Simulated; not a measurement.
# Sc2H3O, r2SCAN: a self-consistent calculation at fixed positions

Program: an electronic-structure code (development build), plane waves with its own PAW datasets. The cell is a crystal's, with a point defect. It was generated, and needn't be a real material.

## Input

Lengths are in Å, energies in eV and positions fractional. Keys for the starting density, mixing and convergence are left out.

```yaml
crystal:
  lattice:
    - [-0.087992, 3.14324, 3.385192]
    - [3.152777, 0.068841, 3.228359]
    - [3.230896, 3.064526, -0.009278]
  atoms:
    - { symbol: Sc, position: [0.006681, 0.028641, 0.979401] }
    - { symbol: Sc, position: [0.246953, 0.25524, 0.245427] }
    - { symbol: H, position: [0.628155, 0.603699, 0.640649] }
    - { symbol: H, position: [0.122858, 0.626183, 0.628166] }
    - { symbol: O, position: [0.630807, 0.646906, 0.109952] }
    - { symbol: H, position: [0.640222, 0.111546, 0.629226] }
kpoints:
  mp_grid: { grid: [5, 5, 5], shift: [0.5, 0.5, 0.0] }
magnetization:
  spin_polarized: false
scf:
  occupations: { method: cold, width: 0.0123 }
  lower_state_search: "off"
hamiltonian:
  pseudopotentials: { kind: paw }
  xc: r2scan
total_charge: 1
basis:
  ecutwfc: 500
```

## Result

- Free energy: -4901.4022 eV per cell, -816.9004 eV per atom (its zero depends on the PAW datasets)
- Energy extrapolated to zero smearing: -4901.4022 eV per cell
- Valence electrons: 30
- k-points at the start of the run: 63
- Spin: not polarised

Electrons near each atom are the smooth valence density's integral over a sphere (radii in Å: Sc 1.40, H 0.66, O 0.95). The spheres may overlap, only waves up to 11 Å⁻¹ are summed, and the values aren't ionic charges.

| Atom | Electrons |
|---|---|
| Sc 1 | 9.25 |
| Sc 2 | 9.24 |
| H 3 | 0.49 |
| H 4 | 0.51 |
| O 5 | 5.40 |
| H 6 | 0.47 |

Long-wave Fourier components of the smooth valence density, as its integral over the cell times exp(-iG·r), in electrons:

| h k l | d, Å | Re | Im |
|---|---|---|---|
| 1 0 0 | 3.816 | 3.60 | -3.36 |
| 0 0 1 | 3.692 | 9.50 | -7.61 |
| 1 1 1 | 3.688 | 2.66 | 2.77 |
| 0 1 0 | 3.582 | 3.14 | -3.92 |
| 1 1 0 | 3.305 | -0.88 | -5.42 |
| 0 1 1 | 3.233 | 0.20 | 3.67 |
| 1 0 1 | 3.067 | -0.44 | 4.19 |
| 1 0 -1 | 2.372 | 6.73 | -0.44 |
| 2 1 1 | 2.302 | 12.7 | -0.96 |
| 1 2 1 | 2.255 | 12.3 | -2.24 |
| 1 -1 0 | 2.227 | 12.3 | 1.25 |
| 1 1 2 | 2.223 | 6.29 | 0.37 |
| 0 1 -1 | 2.198 | 6.11 | -0.79 |
| 2 1 0 | 2.031 | 6.79 | 5.11 |

This state isn't known to be the ground state.
